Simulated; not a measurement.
# P3Ag3Lu3, r2SCAN: a self-consistent calculation at fixed positions

Program: an electronic-structure code (development build), plane waves with its own PAW datasets. The cell is a known structure type with other elements put in, then strained and with its atoms displaced. It was generated, and needn't be a real material.

## Input

Lengths are in Å, energies in eV and positions fractional. Keys for the starting density, mixing and convergence are left out.

```yaml
crystal:
  lattice:
    - [6.747398, 0.096055, -0.12586]
    - [-3.290513, 6.028628, 0.081242]
    - [-0.074569, 0.012528, 4.293549]
  atoms:
    - { symbol: P, position: [0.335131, 0.667508, 0.99297] }
    - { symbol: P, position: [0.653496, 0.326669, 0.999236] }
    - { symbol: Ag, position: [0.246443, 0.000396, 0.012107] }
    - { symbol: Ag, position: [0.737849, 0.749715, 0.009518] }
    - { symbol: Ag, position: [0.996808, 0.245274, 0.998386] }
    - { symbol: Lu, position: [0.591269, 0.002765, 0.516905] }
    - { symbol: Lu, position: [0.422033, 0.416688, 0.504658] }
    - { symbol: Lu, position: [0.998838, 0.582806, 0.489228] }
    - { symbol: P, position: [0.994728, 0.999881, 0.503201] }
kpoints:
  mp_grid: { grid: [3, 3, 4], shift: [0.5, 0.0, 0.5] }
magnetization:
  spin_polarized: false
scf:
  occupations: { method: gaussian, width: 0.0347 }
  lower_state_search: "off"
hamiltonian:
  pseudopotentials: { kind: paw }
  xc: r2scan
basis:
  ecutwfc: 500
```

## Result

- Free energy: -69326.3824 eV per cell, -7702.9314 eV per atom (its zero depends on the PAW datasets)
- Energy extrapolated to zero smearing: -69326.3808 eV per cell
- Valence electrons: 147
- k-points at the start of the run: 18
- Spin: not polarised

Electrons near each atom are the smooth valence density's integral over a sphere (radii in Å: P 1.39, Ag 1.40, Lu 1.40). The spheres may overlap, only waves up to 11 Å⁻¹ are summed, and the values aren't ionic charges.

| Atom | Electrons |
|---|---|
| P 1 | 4.59 |
| P 2 | 4.59 |
| Ag 3 | 18.19 |
| Ag 4 | 18.21 |
| Ag 5 | 18.18 |
| Lu 6 | 22.85 |
| Lu 7 | 22.85 |
| Lu 8 | 22.81 |
| P 9 | 4.54 |

Long-wave Fourier components of the smooth valence density, as its integral over the cell times exp(-iG·r), in electrons:

| h k l | d, Å | Re | Im |
|---|---|---|---|
| 0 1 0 | 6.075 | 1.25 | -0.55 |
| 1 0 0 | 5.967 | -0.37 | 2.06 |
| 1 -1 0 | 5.826 | 1.79 | 1.13 |
| 0 0 1 | 4.291 | -11.6 | -0.34 |
| 1 0 -1 | 3.532 | 22.6 | 1.86 |
| 0 1 1 | 3.516 | 25.2 | 1.82 |
| 1 1 0 | 3.515 | -27.6 | 6.73 |
| 1 -1 -1 | 3.514 | 25.7 | 2.06 |
| 0 1 -1 | 3.494 | 21.5 | -1.24 |
| 1 0 1 | 3.438 | 20.5 | -4.57 |
| 1 -2 0 | 3.429 | -27.7 | 8.24 |
| 1 -1 1 | 3.400 | 19.7 | 0.23 |
| 2 -1 0 | 3.371 | -33.3 | -6.93 |
| 0 2 0 | 3.037 | 21.7 | -1.47 |

This state isn't known to be the ground state.
